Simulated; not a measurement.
# Cu4NiSi2S7, r2SCAN: a self-consistent calculation at fixed positions

Program: an electronic-structure code (development build), plane waves with its own PAW datasets. The cell is disordered. It was generated, and needn't be a real material.

## Input

Lengths are in Å, energies in eV and positions fractional. Keys for the starting density, mixing and convergence are left out.

```yaml
crystal:
  lattice:
    - [6.451095, 4.5112, 0.053248]
    - [-1.417724, 5.560481, -0.005979]
    - [1.011136, 0.448705, 6.09809]
  atoms:
    - { symbol: Cu, position: [0.354511, 0.803494, 0.273893] }
    - { symbol: Cu, position: [0.731836, 0.896913, 0.440447] }
    - { symbol: Ni, position: [0.912204, 0.5579, 0.084495] }
    - { symbol: Cu, position: [0.612079, 0.268275, 0.793251] }
    - { symbol: Cu, position: [0.282417, 0.547225, 0.637631] }
    - { symbol: Si, position: [0.016707, 0.981094, 0.584227] }
    - { symbol: Si, position: [0.688293, 0.386391, 0.366357] }
    - { symbol: S, position: [0.505351, 0.759249, 0.750506] }
    - { symbol: S, position: [0.947467, 0.527593, 0.656534] }
    - { symbol: S, position: [0.435484, 0.232234, 0.303395] }
    - { symbol: S, position: [0.262611, 0.345352, 0.009704] }
    - { symbol: S, position: [0.898125, 0.004014, 0.979494] }
    - { symbol: S, position: [0.051755, 0.140388, 0.218439] }
    - { symbol: S, position: [0.622774, 0.892285, 0.042181] }
kpoints:
  mp_grid: { grid: [3, 4, 3], shift: [0.0, 0.5, 0.0] }
magnetization:
  spin_polarized: false
scf:
  occupations: { method: gaussian, width: 0.1162 }
  lower_state_search: "off"
hamiltonian:
  pseudopotentials: { kind: paw }
  xc: r2scan
basis:
  ecutwfc: 500
```

## Result

- Free energy: -39981.4492 eV per cell, -2855.8178 eV per atom (its zero depends on the PAW datasets)
- Energy extrapolated to zero smearing: -39981.4262 eV per cell
- Valence electrons: 144
- k-points at the start of the run: 18
- Spin: not polarised

Electrons near each atom are the smooth valence density's integral over a sphere (radii in Å: Cu 1.40, Ni 1.38, Si 1.40, S 1.32). The spheres may overlap, only waves up to 11 Å⁻¹ are summed, and the values aren't ionic charges.

| Atom | Electrons |
|---|---|
| Cu 1 | 18.12 |
| Cu 2 | 18.18 |
| Ni 3 | 17.33 |
| Cu 4 | 18.13 |
| Cu 5 | 18.22 |
| Si 6 | 2.97 |
| Si 7 | 2.90 |
| S 8 | 5.12 |
| S 9 | 5.10 |
| S 10 | 5.22 |
| S 11 | 5.19 |
| S 12 | 5.27 |
| S 13 | 5.30 |
| S 14 | 5.30 |

Long-wave Fourier components of the smooth valence density, as its integral over the cell times exp(-iG·r), in electrons:

| h k l | d, Å | Re | Im |
|---|---|---|---|
| 1 0 0 | 7.241 | -14.0 | 8.77 |
| 0 0 1 | 6.090 | -4.79 | -3.81 |
| 0 1 0 | 5.365 | -9.04 | 15.4 |
| 1 1 0 | 5.300 | -2.74 | 21.0 |
| 1 0 1 | 5.149 | 9.22 | -2.44 |
| 1 0 -1 | 4.289 | 15.1 | 15.6 |
| 1 1 1 | 4.203 | -38.1 | 4.83 |
| 0 1 -1 | 4.105 | -31.5 | 6.10 |
| 0 1 1 | 3.951 | 12.7 | -33.9 |
| 1 1 -1 | 3.820 | 19.8 | -31.8 |
| 1 -1 0 | 3.726 | -19.3 | 15.0 |
| 2 1 0 | 3.661 | -32.9 | -30.7 |
| 2 0 0 | 3.620 | -15.5 | 16.7 |
| 2 0 1 | 3.398 | 52.5 | 3.38 |

This state isn't known to be the ground state.
